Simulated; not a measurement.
# Rh8B3Si, a composed functional: a self-consistent calculation at fixed positions

Program: an electronic-structure code (development build), plane waves with its own PAW datasets. The cell is a crystal's, with a point defect. It was generated, and needn't be a real material.

## Input

Lengths are in Å, energies in eV and positions fractional. Keys for the starting density, mixing and convergence are left out.

```yaml
crystal:
  lattice:
    - [5.665566, -0.053527, -0.003307]
    - [-0.039306, 4.228075, 0.005395]
    - [-0.00454, 0.010085, 7.556566]
  atoms:
    - { symbol: Rh, position: [0.173101, 0.251221, 0.576292] }
    - { symbol: Rh, position: [0.33766, 0.760701, 0.068612] }
    - { symbol: Rh, position: [0.659521, 0.201621, 0.913992] }
    - { symbol: Rh, position: [0.822658, 0.763202, 0.431543] }
    - { symbol: Rh, position: [0.029174, 0.237417, 0.191557] }
    - { symbol: Rh, position: [0.480518, 0.726782, 0.681752] }
    - { symbol: Rh, position: [0.551355, 0.235961, 0.297264] }
    - { symbol: Rh, position: [0.955235, 0.759335, 0.808898] }
    - { symbol: B, position: [0.740835, 0.245282, 0.560074] }
    - { symbol: B, position: [0.789206, 0.777347, 0.094086] }
    - { symbol: Si, position: [0.208004, 0.26878, 0.881217] }
    - { symbol: B, position: [0.268865, 0.790356, 0.429512] }
kpoints:
  mp_grid: { grid: [3, 4, 3], shift: [0.0, 0.0, 0.0] }
magnetization:
  spin_polarized: false
scf:
  occupations: { method: fermi_dirac }
  lower_state_search: "off"
hamiltonian:
  pseudopotentials: { kind: paw }
  xc: { exchange: r2scan, correlation: pbe }
basis:
  ecutwfc: 500
```

## Result

- Free energy: -52422.9431 eV per cell, -4368.5786 eV per atom (its zero depends on the PAW datasets)
- Energy extrapolated to zero smearing: -52422.7676 eV per cell
- Valence electrons: 149
- k-points at the start of the run: 19
- Spin: not polarised

Electrons near each atom are the smooth valence density's integral over a sphere (radii in Å: Rh 1.40, B 1.15, Si 1.40). The spheres may overlap, only waves up to 11 Å⁻¹ are summed, and the values aren't ionic charges.

| Atom | Electrons |
|---|---|
| Rh 1 | 16.21 |
| Rh 2 | 16.03 |
| Rh 3 | 16.09 |
| Rh 4 | 16.10 |
| Rh 5 | 16.01 |
| Rh 6 | 16.07 |
| Rh 7 | 16.01 |
| Rh 8 | 16.13 |
| B 9 | 2.39 |
| B 10 | 2.29 |
| Si 11 | 3.54 |
| B 12 | 2.32 |

Long-wave Fourier components of the smooth valence density, as its integral over the cell times exp(-iG·r), in electrons:

| h k l | d, Å | Re | Im |
|---|---|---|---|
| 0 0 1 | 7.556 | -0.50 | 2.06 |
| 1 0 0 | 5.665 | -1.38 | 3.93 |
| 1 0 -1 | 4.535 | -4.42 | -0.80 |
| 1 0 1 | 4.530 | -3.04 | -1.68 |
| 0 1 0 | 4.228 | 7.62 | 0.27 |
| 0 0 2 | 3.778 | -4.46 | -1.37 |
| 0 1 1 | 3.693 | -16.7 | -2.59 |
| 0 1 -1 | 3.685 | 24.3 | 2.00 |
| 1 -1 0 | 3.419 | 1.91 | 5.10 |
| 1 1 0 | 3.358 | -1.17 | 2.70 |
| 1 0 -2 | 3.145 | 32.7 | -3.95 |
| 1 0 2 | 3.142 | -33.8 | -2.31 |
| 1 -1 -1 | 3.118 | -27.1 | -3.99 |
| 1 -1 1 | 3.112 | -28.9 | 4.19 |

This state isn't known to be the ground state.
